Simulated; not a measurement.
# Rb2Sc2S4, PBE: a self-consistent calculation at fixed positions

Program: an electronic-structure code (development build), plane waves with its own PAW datasets. The cell is a slab in vacuum. It was generated, and needn't be a real material.

## Input

Lengths are in Å, energies in eV and positions fractional. Keys for the starting density, mixing and convergence are left out.

```yaml
crystal:
  lattice:
    - [3.721812, 0.0, 0.0]
    - [-0.135939, -7.926175, 0.0]
    - [0.0, 0.0, 22.44208399]
  atoms:
    - { symbol: Rb, position: [0.153607, 0.974819, 0.38645718] }
    - { symbol: Rb, position: [0.597357, 0.854213, 0.54326555] }
    - { symbol: Sc, position: [0.577344, 0.482121, 0.3924261] }
    - { symbol: Sc, position: [0.163747, 0.359111, 0.54218841] }
    - { symbol: S, position: [0.068386, 0.591935, 0.45290565] }
    - { symbol: S, position: [0.619184, 0.536103, 0.59900377] }
    - { symbol: S, position: [0.624637, 0.221186, 0.47086678] }
    - { symbol: S, position: [0.106168, 0.158975, 0.61354282] }
kpoints:
  mp_grid: { grid: [5, 3, 1], shift: [0.0, 0.0, 0.0] }
magnetization:
  spin_polarized: false
scf:
  occupations: { method: fermi_dirac }
hamiltonian:
  pseudopotentials: { kind: paw }
  xc: pbe
basis:
  ecutwfc: 420
```

## Result

- Free energy: -14421.3338 eV per cell, -1802.6667 eV per atom (its zero depends on the PAW datasets)
- Energy extrapolated to zero smearing: -14421.2013 eV per cell
- Valence electrons: 64
- k-points at the start of the run: 8
- Spin: not polarised

Electrons near each atom are the smooth valence density's integral over a sphere (radii in Å: Rb 1.40, Sc 1.40, S 1.32). The spheres may overlap, only waves up to 11 Å⁻¹ are summed, and the values aren't ionic charges.

| Atom | Electrons |
|---|---|
| Rb 1 | 7.46 |
| Rb 2 | 7.50 |
| Sc 3 | 9.46 |
| Sc 4 | 9.70 |
| S 5 | 5.38 |
| S 6 | 5.19 |
| S 7 | 5.31 |
| S 8 | 5.17 |

Long-wave Fourier components of the smooth valence density, as its integral over the cell times exp(-iG·r), in electrons:

| h k l | d, Å | Re | Im |
|---|---|---|---|
| 0 0 1 | 22.442 | -54.9 | -2.61 |
| 0 0 2 | 11.221 | 32.3 | 2.80 |
| 0 1 0 | 7.926 | -9.72 | -7.20 |
| 0 0 3 | 7.481 | -7.25 | 0.01 |
| 0 1 1 | 7.474 | 11.3 | 7.11 |
| 0 1 -1 | 7.474 | 6.18 | 5.46 |
| 0 1 2 | 6.474 | -9.85 | -5.46 |
| 0 1 -2 | 6.474 | -2.44 | -2.71 |
| 0 0 4 | 5.611 | -10.0 | -4.58 |
| 0 1 3 | 5.440 | 5.46 | 3.40 |
| 0 1 -3 | 5.440 | -0.32 | 0.26 |
| 0 1 4 | 4.579 | 0.21 | -1.97 |
| 0 1 -4 | 4.579 | 2.00 | 0.85 |
| 0 0 5 | 4.488 | 15.4 | 8.94 |

This state isn't known to be the ground state.
